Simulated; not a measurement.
# Pr10Ge6, PBE: a self-consistent calculation at fixed positions

Program: an electronic-structure code (development build), plane waves with its own PAW datasets. The cell is a known structure type with other elements put in, then strained and with its atoms displaced. It was generated, and needn't be a real material.

## Input

Lengths are in Å, energies in eV and positions fractional. Keys for the starting density, mixing and convergence are left out.

```yaml
crystal:
  lattice:
    - [4.178107, 7.399126, 0.02553]
    - [-4.32862, 7.486025, 0.042786]
    - [-0.013075, 0.029887, 6.416945]
  atoms:
    - { symbol: Pr, position: [0.335516, 0.355007, 0.010967] }
    - { symbol: Pr, position: [0.660587, 0.663893, 0.505859] }
    - { symbol: Pr, position: [0.648173, 0.668285, 0.025746] }
    - { symbol: Pr, position: [0.340111, 0.333871, 0.501042] }
    - { symbol: Ge, position: [0.602087, 0.411657, 0.258013] }
    - { symbol: Ge, position: [0.61387, 0.99023, 0.713361] }
    - { symbol: Ge, position: [0.011151, 0.598883, 0.231027] }
    - { symbol: Ge, position: [0.404135, 0.60506, 0.746705] }
    - { symbol: Ge, position: [0.393952, 0.003382, 0.267476] }
    - { symbol: Ge, position: [0.015814, 0.399105, 0.74834] }
    - { symbol: Pr, position: [0.238148, 0.774474, 0.243759] }
    - { symbol: Pr, position: [0.250379, 0.996662, 0.744462] }
    - { symbol: Pr, position: [0.01439, 0.232133, 0.272] }
    - { symbol: Pr, position: [0.770301, 0.233789, 0.750089] }
    - { symbol: Pr, position: [0.750427, 0.00681, 0.262713] }
    - { symbol: Pr, position: [0.980104, 0.759227, 0.758693] }
kpoints:
  mp_grid: { grid: [3, 3, 3], shift: [0.0, 0.5, 0.0] }
magnetization:
  spin_polarized: false
scf:
  occupations: { method: fermi_dirac }
  lower_state_search: "off"
hamiltonian:
  pseudopotentials: { kind: paw }
  xc: pbe
basis:
  ecutwfc: 420
```

## Result

- Free energy: -95120.3828 eV per cell, -5945.0239 eV per atom (its zero depends on the PAW datasets)
- Energy extrapolated to zero smearing: -95118.4898 eV per cell
- Valence electrons: 214
- k-points at the start of the run: 14
- Spin: not polarised

Electrons near each atom are the smooth valence density's integral over a sphere (radii in Å: Pr 1.40, Ge 1.40). The spheres may overlap, only waves up to 11 Å⁻¹ are summed, and the values aren't ionic charges.

| Atom | Electrons |
|---|---|
| Pr 1 | 10.55 |
| Pr 2 | 10.59 |
| Pr 3 | 10.57 |
| Pr 4 | 10.58 |
| Ge 5 | 13.09 |
| Ge 6 | 13.09 |
| Ge 7 | 13.03 |
| Ge 8 | 13.06 |
| Ge 9 | 13.10 |
| Ge 10 | 13.02 |
| Pr 11 | 10.49 |
| Pr 12 | 10.47 |
| Pr 13 | 10.49 |
| Pr 14 | 10.46 |
| Pr 15 | 10.48 |
| Pr 16 | 10.51 |

Long-wave Fourier components of the smooth valence density, as the integral over the cell of the density times exp(-iG·r), in electrons:

| h k l | d, Å | Re | Im |
|---|---|---|---|
| 0 1 0 | 7.450 | -13.2 | 2.10 |
| 1 1 0 | 7.441 | -12.4 | -1.19 |
| 1 0 0 | 7.321 | -15.2 | -1.60 |
| 0 0 1 | 6.417 | -5.71 | -2.04 |
| 1 1 1 | 4.882 | 1.14 | 0.54 |
| 0 1 1 | 4.881 | -6.89 | 4.28 |
| 0 1 -1 | 4.843 | -5.63 | 3.33 |
| 1 1 -1 | 4.838 | 4.86 | 3.00 |
| 1 0 1 | 4.828 | 1.88 | -0.69 |
| 1 0 -1 | 4.823 | 6.29 | -4.33 |
| 1 2 0 | 4.324 | -10.4 | -1.24 |
| 1 -1 0 | 4.253 | -8.07 | 4.61 |
| 2 1 0 | 4.248 | -16.6 | 5.22 |
| 0 2 0 | 3.725 | 9.43 | 0.53 |

This state isn't known to be the ground state. Spin polarisation was switched off, and a magnetic state may lie much lower.
